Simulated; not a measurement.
# Si2Dy, r2SCAN: a self-consistent calculation at fixed positions

Program: an electronic-structure code (development build), plane waves with its own PAW datasets. The cell is strained, with displaced atoms. It was generated, and needn't be a real material.

## Input

Lengths are in Å, energies in eV and positions fractional. Keys for the starting density, mixing and convergence are left out.

```yaml
crystal:
  lattice:
    - [3.84954, 0.023718, -0.019638]
    - [-1.904229, 3.276992, -0.14243]
    - [-0.021074, -0.188654, 4.352923]
  atoms:
    - { symbol: Si, position: [0.320147, 0.684774, 0.489943] }
    - { symbol: Si, position: [0.677006, 0.363994, 0.522157] }
    - { symbol: Dy, position: [0.974016, 0.006842, 0.01717] }
kpoints:
  mp_grid: { grid: [5, 6, 4], shift: [0.0, 0.0, 0.0] }
magnetization:
  spin_polarized: false
scf:
  occupations: { method: tetrahedron }
hamiltonian:
  pseudopotentials: { kind: paw }
  xc: r2scan
basis:
  ecutwfc: 500
```

## Result

- Free energy: -11892.9245 eV per cell, -3964.3082 eV per atom (its zero depends on the PAW datasets)
- Valence electrons: 28
- k-points at the start of the run: 62
- Spin: not polarised

Electrons near each atom are the smooth valence density's integral over a sphere (radii in Å: Si 1.40, Dy 1.40). The spheres may overlap, only waves up to 11 Å⁻¹ are summed, and the values aren't ionic charges.

| Atom | Electrons |
|---|---|
| Si 1 | 3.93 |
| Si 2 | 3.93 |
| Dy 3 | 17.94 |

Long-wave Fourier components of the smooth valence density, as the integral over the cell of the density times exp(-iG·r), in electrons:

| h k l | d, Å | Re | Im |
|---|---|---|---|
| 0 0 1 | 4.339 | 11.1 | -1.52 |
| 1 0 0 | 3.337 | 12.1 | 2.21 |
| 1 -1 0 | 3.303 | 11.7 | 2.52 |
| 0 1 0 | 3.279 | 11.9 | -0.34 |
| 0 1 -1 | 2.736 | 12.5 | 0.69 |
| 1 0 -1 | 2.716 | 12.1 | 3.18 |
| 1 -1 1 | 2.676 | 12.5 | 1.25 |
| 1 -1 -1 | 2.582 | 11.2 | 3.57 |
| 1 0 1 | 2.579 | 11.6 | 0.61 |
| 0 1 1 | 2.510 | 11.4 | -1.77 |
| 0 0 2 | 2.170 | 9.56 | -2.05 |
| 2 -1 0 | 1.925 | 7.58 | 2.96 |
| 1 1 0 | 1.911 | 7.94 | 1.00 |
| 1 -2 0 | 1.891 | 7.64 | 1.93 |

This state isn't known to be the ground state. Spin polarisation was switched off, and a magnetic state may lie much lower.
